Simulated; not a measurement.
# ScAg2In, PBE: a self-consistent calculation at fixed positions

Program: an electronic-structure code (development build), plane waves with its own PAW datasets. The cell is a known structure type with other elements put in, then strained and with its atoms displaced. It was generated, and needn't be a real material.

## Input

Lengths are in Å, energies in eV and positions fractional. Keys for the starting density, mixing and convergence are left out.

```yaml
crystal:
  lattice:
    - [0.022556, 3.212895, 3.407831]
    - [3.413532, -0.037325, 3.467712]
    - [3.314796, 3.17404, 0.06141]
  atoms:
    - { symbol: Sc, position: [0.515371, 0.517964, 0.467754] }
    - { symbol: Ag, position: [0.22897, 0.257975, 0.254935] }
    - { symbol: Ag, position: [0.745575, 0.746793, 0.765845] }
    - { symbol: In, position: [0.987152, 0.981871, 0.023362] }
kpoints:
  mp_grid: { grid: [5, 5, 5], shift: [0.5, 0.5, 0.5] }
magnetization:
  spin_polarized: false
scf:
  occupations: { method: fermi_dirac }
  lower_state_search: "off"
hamiltonian:
  pseudopotentials: { kind: paw }
  xc: pbe
basis:
  ecutwfc: 420
```

## Result

- Free energy: -22915.7399 eV per cell, -5728.9350 eV per atom (its zero depends on the PAW datasets)
- Energy extrapolated to zero smearing: -22915.7146 eV per cell
- Valence electrons: 62
- k-points at the start of the run: 63
- Spin: not polarised

Electrons near each atom are the smooth valence density's integral over a sphere (radii in Å: Sc 1.40, Ag 1.40, In 1.40). The spheres may overlap, only waves up to 11 Å⁻¹ are summed, and the values aren't ionic charges.

| Atom | Electrons |
|---|---|
| Sc 1 | 9.60 |
| Ag 2 | 18.21 |
| Ag 3 | 18.23 |
| In 4 | 11.61 |

Long-wave Fourier components of the smooth valence density, as the integral over the cell of the density times exp(-iG·r), in electrons:

| h k l | d, Å | Re | Im |
|---|---|---|---|
| 0 1 0 | 3.908 | 0.52 | 1.93 |
| 1 1 1 | 3.848 | 0.04 | 0.49 |
| 1 0 0 | 3.821 | 3.07 | 1.59 |
| 0 0 1 | 3.759 | 2.59 | -2.90 |
| 1 1 0 | 3.405 | -12.3 | -1.64 |
| 0 1 1 | 3.351 | -12.0 | 2.54 |
| 1 0 1 | 3.212 | -11.8 | -0.20 |
| 1 2 1 | 2.432 | 32.1 | 0.04 |
| 1 0 -1 | 2.347 | 30.4 | 2.79 |
| 1 -1 0 | 2.346 | 30.8 | 1.80 |
| 2 1 1 | 2.338 | 30.6 | 1.83 |
| 0 1 -1 | 2.335 | 30.3 | 0.98 |
| 1 1 2 | 2.292 | 29.9 | -0.92 |
| 1 2 0 | 2.063 | 0.95 | 2.89 |

This state isn't known to be the ground state.
